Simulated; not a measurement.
# Bi8Ti4, r2SCAN: a self-consistent calculation at fixed positions

Program: an electronic-structure code (development build), plane waves with its own PAW datasets. The cell is a slab in vacuum. It was generated, and needn't be a real material.

## Input

Lengths are in Å, energies in eV and positions fractional. Keys for the starting density, mixing and convergence are left out.

```yaml
crystal:
  lattice:
    - [5.762304, 0.0, 0.0]
    - [-3.074872, -5.12722, 0.0]
    - [0.0, 0.0, 24.8179466]
  atoms:
    - { symbol: Bi, position: [0.947227, 0.272944, 0.41659542] }
    - { symbol: Bi, position: [0.930548, 0.225674, 0.52509558] }
    - { symbol: Bi, position: [0.912647, 0.747135, 0.34249409] }
    - { symbol: Bi, position: [0.457231, 0.748516, 0.59716962] }
    - { symbol: Bi, position: [0.29517, 0.900039, 0.47135829] }
    - { symbol: Bi, position: [0.587189, 0.587239, 0.47354036] }
    - { symbol: Bi, position: [0.119338, 0.086042, 0.65750591] }
    - { symbol: Bi, position: [0.794741, 0.411995, 0.65141536] }
    - { symbol: Ti, position: [0.430106, 0.275991, 0.37467108] }
    - { symbol: Ti, position: [0.459304, 0.256272, 0.56521177] }
    - { symbol: Ti, position: [0.43486, 0.744145, 0.38192174] }
    - { symbol: Ti, position: [0.944204, 0.749433, 0.5635924] }
kpoints:
  mp_grid: { grid: [4, 4, 1], shift: [0.5, 0.5, 0.0] }
magnetization:
  spin_polarized: false
scf:
  occupations: { method: gaussian, width: 0.0309 }
  lower_state_search: "off"
hamiltonian:
  pseudopotentials: { kind: paw }
  xc: r2scan
efield:
  axis: 3
  dipole_correction: true
basis:
  ecutwfc: 500
```

## Result

- Free energy: -109303.4337 eV per cell, -9108.6195 eV per atom (its zero depends on the PAW datasets)
- Energy extrapolated to zero smearing: -109303.4308 eV per cell
- Valence electrons: 168
- k-points at the start of the run: 8
- Spin: not polarised

Electrons near each atom are the smooth valence density's integral over a sphere (radii in Å: Bi 1.40, Ti 1.40). The spheres may overlap, only waves up to 11 Å⁻¹ are summed, and the values aren't ionic charges.

| Atom | Electrons |
|---|---|
| Bi 1 | 13.03 |
| Bi 2 | 13.01 |
| Bi 3 | 12.91 |
| Bi 4 | 12.89 |
| Bi 5 | 13.03 |
| Bi 6 | 13.04 |
| Bi 7 | 12.85 |
| Bi 8 | 12.92 |
| Ti 9 | 10.69 |
| Ti 10 | 10.96 |
| Ti 11 | 10.84 |
| Ti 12 | 10.94 |

Long-wave Fourier components of the smooth valence density, as the integral over the cell of the density times exp(-iG·r), in electrons:

| h k l | d, Å | Re | Im |
|---|---|---|---|
| 0 0 1 | 24.818 | -133 | 3.30 |
| 0 0 2 | 12.409 | 53.5 | -3.00 |
| 0 0 3 | 8.273 | 14.4 | 0.27 |
| 0 0 4 | 6.205 | -35.3 | 0.18 |
| 0 1 0 | 5.127 | -3.11 | 1.21 |
| 1 -1 0 | 5.104 | 7.83 | -12.3 |
| 0 1 1 | 5.021 | 13.7 | 1.79 |
| 0 1 -1 | 5.021 | -8.72 | -3.63 |
| 1 -1 1 | 4.999 | -0.16 | 3.96 |
| 1 -1 -1 | 4.999 | -7.18 | 6.73 |
| 0 0 5 | 4.964 | 16.2 | 4.00 |
| 1 0 0 | 4.942 | 0.89 | 2.75 |
| 1 0 1 | 4.847 | 1.90 | 4.28 |
| 1 0 -1 | 4.847 | 4.57 | -6.48 |

This state isn't known to be the ground state.
